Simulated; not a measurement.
# BaCl2, PBE: a self-consistent calculation at fixed positions

Program: an electronic-structure code (development build), plane waves with its own PAW datasets. The cell is strained, with displaced atoms. It was generated, and needn't be a real material.

## Input

Lengths are in Å, energies in eV and positions fractional. Keys for the starting density, mixing and convergence are left out.

```yaml
crystal:
  lattice:
    - [-0.013822, 3.580286, 3.637973]
    - [3.640945, -0.044896, 3.669047]
    - [3.614176, 3.584592, -0.018128]
  atoms:
    - { symbol: Ba, position: [0.958882, 0.999019, 0.9825] }
    - { symbol: Cl, position: [0.254711, 0.222403, 0.218975] }
    - { symbol: Cl, position: [0.705043, 0.783579, 0.739819] }
kpoints:
  mp_grid: { grid: [4, 4, 4], shift: [0.0, 0.5, 0.5] }
magnetization:
  spin_polarized: false
scf:
  occupations: { method: fermi_dirac, width: 0.1179 }
  lower_state_search: "off"
hamiltonian:
  pseudopotentials: { kind: paw }
  xc: pbe
basis:
  ecutwfc: 420
```

## Result

- Free energy: -8116.1797 eV per cell, -2705.3932 eV per atom (its zero depends on the PAW datasets)
- Energy extrapolated to zero smearing: -8116.1797 eV per cell
- Valence electrons: 24
- k-points at the start of the run: 32
- Spin: not polarised

Electrons near each atom are the smooth valence density's integral over a sphere (radii in Å: Ba 1.40, Cl 1.28). The spheres may overlap, only waves up to 11 Å⁻¹ are summed, and the values aren't ionic charges.

| Atom | Electrons |
|---|---|
| Ba 1 | 7.34 |
| Cl 2 | 6.26 |
| Cl 3 | 6.26 |

Long-wave Fourier components of the smooth valence density, as the integral over the cell of the density times exp(-iG·r), in electrons:

| h k l | d, Å | Re | Im |
|---|---|---|---|
| 0 1 0 | 4.236 | 7.47 | 0.00 |
| 0 0 1 | 4.194 | 6.08 | 0.69 |
| 1 0 0 | 4.188 | 3.70 | 1.18 |
| 1 1 1 | 4.166 | 4.04 | 1.73 |
| 1 1 0 | 3.662 | -4.49 | 0.26 |
| 0 1 1 | 3.634 | -4.04 | -0.42 |
| 1 0 1 | 3.604 | -4.31 | -0.59 |
| 0 1 -1 | 2.587 | 7.95 | -1.07 |
| 1 2 1 | 2.584 | 7.50 | 2.07 |
| 1 0 -1 | 2.575 | 7.80 | 0.34 |
| 1 -1 0 | 2.574 | 7.51 | 1.36 |
| 2 1 1 | 2.552 | 6.96 | 3.32 |
| 1 1 2 | 2.545 | 7.06 | 3.01 |
| 1 2 0 | 2.216 | 0.65 | 0.34 |

This state isn't known to be the ground state.
